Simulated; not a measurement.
# K4Ni2O4, r2SCAN: a self-consistent calculation at fixed positions

Program: an electronic-structure code (development build), plane waves with its own PAW datasets. The cell matches entry 1530497 of the Crystallography Open Database, at 0.963 times its volume per atom.

## Input

Lengths are in Å, energies in eV and positions fractional. Keys for the starting density, mixing and convergence are left out.

```yaml
crystal:
  lattice:
    - [-1.95159084, 1.95159084, 6.33862169]
    - [3.90318167, -3.90318167, 12.67724337]
    - [1.95159084, 1.95159084, -6.33862169]
  atoms:
    - { symbol: K, position: [0.6574, 0.3287, 0.0], spin: 0.0 }
    - { symbol: K, position: [0.6574, 0.8287, 0.0], spin: 0.0 }
    - { symbol: K, position: [0.3426, 0.1713, 0.0], spin: 0.0 }
    - { symbol: K, position: [0.3426, 0.6713, 0.0], spin: 0.0 }
    - { symbol: Ni, position: [0.0, 0.0, 0.0], spin: 2.0 }
    - { symbol: Ni, position: [0.0, 0.5, 0.0], spin: -2.0 }
    - { symbol: O, position: [0.8686, 0.4343, 0.0], spin: 0.0 }
    - { symbol: O, position: [0.8686, 0.9343, 0.0], spin: 0.0 }
    - { symbol: O, position: [0.1314, 0.0657, 0.0], spin: 0.0 }
    - { symbol: O, position: [0.1314, 0.5657, 0.0], spin: 0.0 }
kpoints:
  mp_grid: { grid: [5, 3, 6], shift: [0.5, 0.5, 0.5] }
magnetization:
  spin_polarized: true
scf:
  occupations: { method: fermi_dirac }
hamiltonian:
  pseudopotentials: { kind: paw }
  xc: r2scan
basis:
  ecutwfc: 500
```

## Result

- Free energy: -20137.7416 eV per cell, -2013.7742 eV per atom (its zero depends on the PAW datasets)
- Energy extrapolated to zero smearing: -20137.7415 eV per cell
- Valence electrons: 96
- k-points at the start of the run: 45
- Spin: collinear
- Total spin moment of the cell: about 0.0 μB

Electrons near each atom are the smooth valence density's integral over a sphere (radii in Å: K 1.40, Ni 1.38, O 0.95). The spheres may overlap, only waves up to 11 Å⁻¹ are summed, and the values aren't ionic charges. The spin moments are the program's own, from other spheres that don't overlap.

| Atom | Electrons | Spin moment, μB |
|---|---|---|
| K 1 | 7.87 | 0.00 |
| K 2 | 7.87 | 0.00 |
| K 3 | 7.87 | 0.00 |
| K 4 | 7.87 | 0.00 |
| Ni 5 | 18.83 | 1.28 |
| Ni 6 | 18.83 | -1.28 |
| O 7 | 5.71 | -0.29 |
| O 8 | 5.71 | 0.29 |
| O 9 | 5.71 | 0.29 |
| O 10 | 5.71 | -0.29 |

Long-wave Fourier components of the smooth valence density, as its integral over the cell times exp(-iG·r), in electrons:

| h k l | d, Å | Re | Im |
|---|---|---|---|
| 1 2 -1 | 6.339 | 19.5 | 0.00 |
| 1 0 0 | 3.730 | 30.1 | 0.00 |
| 0 2 -1 | 3.730 | 30.1 | 0.00 |
| 1 0 -1 | 3.730 | 30.1 | 0.00 |
| 0 2 0 | 3.730 | 30.1 | 0.00 |
| 2 4 -2 | 3.169 | -5.62 | 0.00 |
| 2 2 -2 | 2.867 | 31.6 | 0.00 |
| 2 2 -1 | 2.867 | 31.6 | 0.00 |
| 1 4 -2 | 2.867 | 31.6 | 0.00 |
| 1 4 -1 | 2.867 | 31.6 | 0.00 |
| 1 -2 0 | 2.760 | 61.4 | 0.00 |
| 0 0 1 | 2.760 | 61.4 | 0.00 |
| 2 0 -1 | 2.530 | 16.3 | 0.00 |
| 1 2 -2 | 2.530 | 16.3 | 0.00 |

This state isn't known to be the ground state.
